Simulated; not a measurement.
# YNb6Sn6, r2SCAN: a self-consistent calculation at fixed positions

Program: an electronic-structure code (development build), plane waves with its own PAW datasets. The cell is strained, with displaced atoms. It was generated, and needn't be a real material.

## Input

Lengths are in Å, energies in eV and positions fractional. Keys for the starting density, mixing and convergence are left out.

```yaml
crystal:
  lattice:
    - [2.908887, 5.138026, 0.034209]
    - [-2.863496, 5.111819, 0.016737]
    - [0.028869, 0.0486, 9.61461]
  atoms:
    - { symbol: "Y", position: [0.987021, 0.012636, 0.501801] }
    - { symbol: Nb, position: [0.495347, 0.511717, 0.24538] }
    - { symbol: Nb, position: [0.503003, 0.000875, 0.267841] }
    - { symbol: Nb, position: [2.7e-05, 0.484359, 0.250372] }
    - { symbol: Nb, position: [0.000396, 0.491071, 0.753585] }
    - { symbol: Nb, position: [0.513386, 0.008513, 0.755756] }
    - { symbol: Nb, position: [0.519555, 0.472169, 0.745493] }
    - { symbol: Sn, position: [0.986444, 0.014815, 0.164807] }
    - { symbol: Sn, position: [0.002467, 0.990581, 0.826386] }
    - { symbol: Sn, position: [0.653659, 0.679608, 0.001052] }
    - { symbol: Sn, position: [0.328809, 0.329719, 0.993181] }
    - { symbol: Sn, position: [0.66289, 0.663012, 0.502915] }
    - { symbol: Sn, position: [0.35473, 0.316242, 0.488165] }
kpoints:
  mp_grid: { grid: [4, 4, 2], shift: [0.0, 0.0, 0.0] }
magnetization:
  spin_polarized: false
scf:
  occupations: { method: fermi_dirac, width: 0.0132 }
  lower_state_search: "off"
hamiltonian:
  pseudopotentials: { kind: paw }
  xc: r2scan
basis:
  ecutwfc: 500
```

## Result

- Free energy: -67477.0392 eV per cell, -5190.5415 eV per atom (its zero depends on the PAW datasets)
- Energy extrapolated to zero smearing: -67477.0381 eV per cell
- Valence electrons: 173
- k-points at the start of the run: 20
- Spin: not polarised

Electrons near each atom are the smooth valence density's integral over a sphere (radii in Å: Y 1.40, Nb 1.40, Sn 1.40). The spheres may overlap, only waves up to 11 Å⁻¹ are summed, and the values aren't ionic charges.

| Atom | Electrons |
|---|---|
| Y 1 | 8.78 |
| Nb 2 | 11.31 |
| Nb 3 | 11.37 |
| Nb 4 | 11.30 |
| Nb 5 | 11.31 |
| Nb 6 | 11.38 |
| Nb 7 | 11.33 |
| Sn 8 | 12.32 |
| Sn 9 | 12.36 |
| Sn 10 | 12.37 |
| Sn 11 | 12.39 |
| Sn 12 | 12.48 |
| Sn 13 | 12.51 |

Long-wave Fourier components of the smooth valence density, as its integral over the cell times exp(-iG·r), in electrons:

| h k l | d, Å | Re | Im |
|---|---|---|---|
| 0 0 1 | 9.614 | 2.09 | 0.27 |
| 1 1 0 | 5.125 | -11.8 | 0.20 |
| 1 0 0 | 5.049 | -14.0 | 3.49 |
| 0 1 0 | 5.010 | -10.0 | -4.61 |
| 0 0 2 | 4.807 | -18.9 | 3.53 |
| 1 1 1 | 4.541 | -0.25 | 0.41 |
| 1 1 -1 | 4.504 | 4.79 | -0.46 |
| 1 0 1 | 4.489 | 3.27 | -0.92 |
| 1 0 -1 | 4.451 | 6.21 | -2.21 |
| 0 1 -1 | 4.444 | 1.54 | 0.78 |
| 0 1 1 | 4.443 | 2.73 | 1.90 |
| 1 1 2 | 3.524 | -9.03 | -6.08 |
| 1 0 2 | 3.499 | -5.13 | -3.86 |
| 1 1 -2 | 3.489 | -3.50 | 4.50 |

This state isn't known to be the ground state.
